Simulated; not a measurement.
# Ba2Co2S4, r2SCAN: a self-consistent calculation at fixed positions

Program: an electronic-structure code (development build), plane waves with its own PAW datasets. The cell matches entry 1005029 of the Crystallography Open Database, at 1.018 times its volume per atom.

## Input

Lengths are in Å, energies in eV and positions fractional. Keys for the starting density, mixing and convergence are left out.

```yaml
crystal:
  lattice:
    - [4.59580494, 0.0, 0.0]
    - [0.0, 4.59580494, 0.0]
    - [0.0, 0.0, 8.99642903]
  atoms:
    - { symbol: Ba, position: [0.25, 0.25, 0.6975] }
    - { symbol: Ba, position: [0.75, 0.75, 0.3025] }
    - { symbol: Co, position: [0.25, 0.25, 0.0933] }
    - { symbol: Co, position: [0.75, 0.75, 0.9067] }
    - { symbol: S, position: [0.25, 0.25, 0.3488] }
    - { symbol: S, position: [0.75, 0.75, 0.6512] }
    - { symbol: S, position: [0.75, 0.25, 0.0] }
    - { symbol: S, position: [0.25, 0.75, 0.0] }
kpoints:
  mp_grid: { grid: [4, 4, 2], shift: [0.0, 0.0, 0.5] }
magnetization:
  spin_polarized: true
scf:
  occupations: { method: gaussian, width: 0.0493 }
hamiltonian:
  pseudopotentials: { kind: paw }
  xc: r2scan
total_charge: -1
basis:
  ecutwfc: 500
```

## Result

- Free energy: -25817.5821 eV per cell, -3227.1978 eV per atom (its zero depends on the PAW datasets)
- Energy extrapolated to zero smearing: -25817.5821 eV per cell
- Valence electrons: 79
- k-points at the start of the run: 6
- Spin: collinear
- Total spin moment of the cell: about 4.2 μB

Electrons near each atom are the smooth valence density's integral over a sphere (radii in Å: Ba 1.40, Co 1.39, S 1.32). The spheres may overlap, only waves up to 11 Å⁻¹ are summed, and the values aren't ionic charges. The spin moments are the program's own, from other spheres that don't overlap.

| Atom | Electrons | Spin moment, μB |
|---|---|---|
| Ba 1 | 7.38 | 0.01 |
| Ba 2 | 7.38 | 0.01 |
| Co 3 | 16.57 | 1.85 |
| Co 4 | 16.57 | 1.85 |
| S 5 | 5.44 | 0.03 |
| S 6 | 5.44 | 0.03 |
| S 7 | 5.48 | 0.08 |
| S 8 | 5.48 | 0.08 |

Long-wave Fourier components of the smooth valence density, as its integral over the cell times exp(-iG·r), in electrons:

| h k l | d, Å | Re | Im |
|---|---|---|---|
| 0 0 1 | 8.996 | 26.2 | 0.00 |
| 0 0 2 | 4.498 | 7.89 | 0.00 |
| 0 1 1 | 4.093 | -12.3 | 0.00 |
| 0 1 -1 | 4.093 | 12.3 | 0.00 |
| 1 0 1 | 4.093 | -12.3 | 0.00 |
| 1 0 -1 | 4.093 | 12.3 | 0.00 |
| 1 1 0 | 3.250 | -34.0 | 0.00 |
| 1 -1 0 | 3.250 | 34.0 | 0.00 |
| 0 1 2 | 3.215 | -23.0 | 0.00 |
| 0 1 -2 | 3.215 | 23.0 | 0.00 |
| 1 0 2 | 3.215 | -23.0 | 0.00 |
| 1 0 -2 | 3.215 | 23.0 | 0.00 |
| 1 1 1 | 3.056 | -10.1 | 0.00 |
| 1 1 -1 | 3.056 | -10.1 | 0.00 |

This state isn't known to be the ground state.
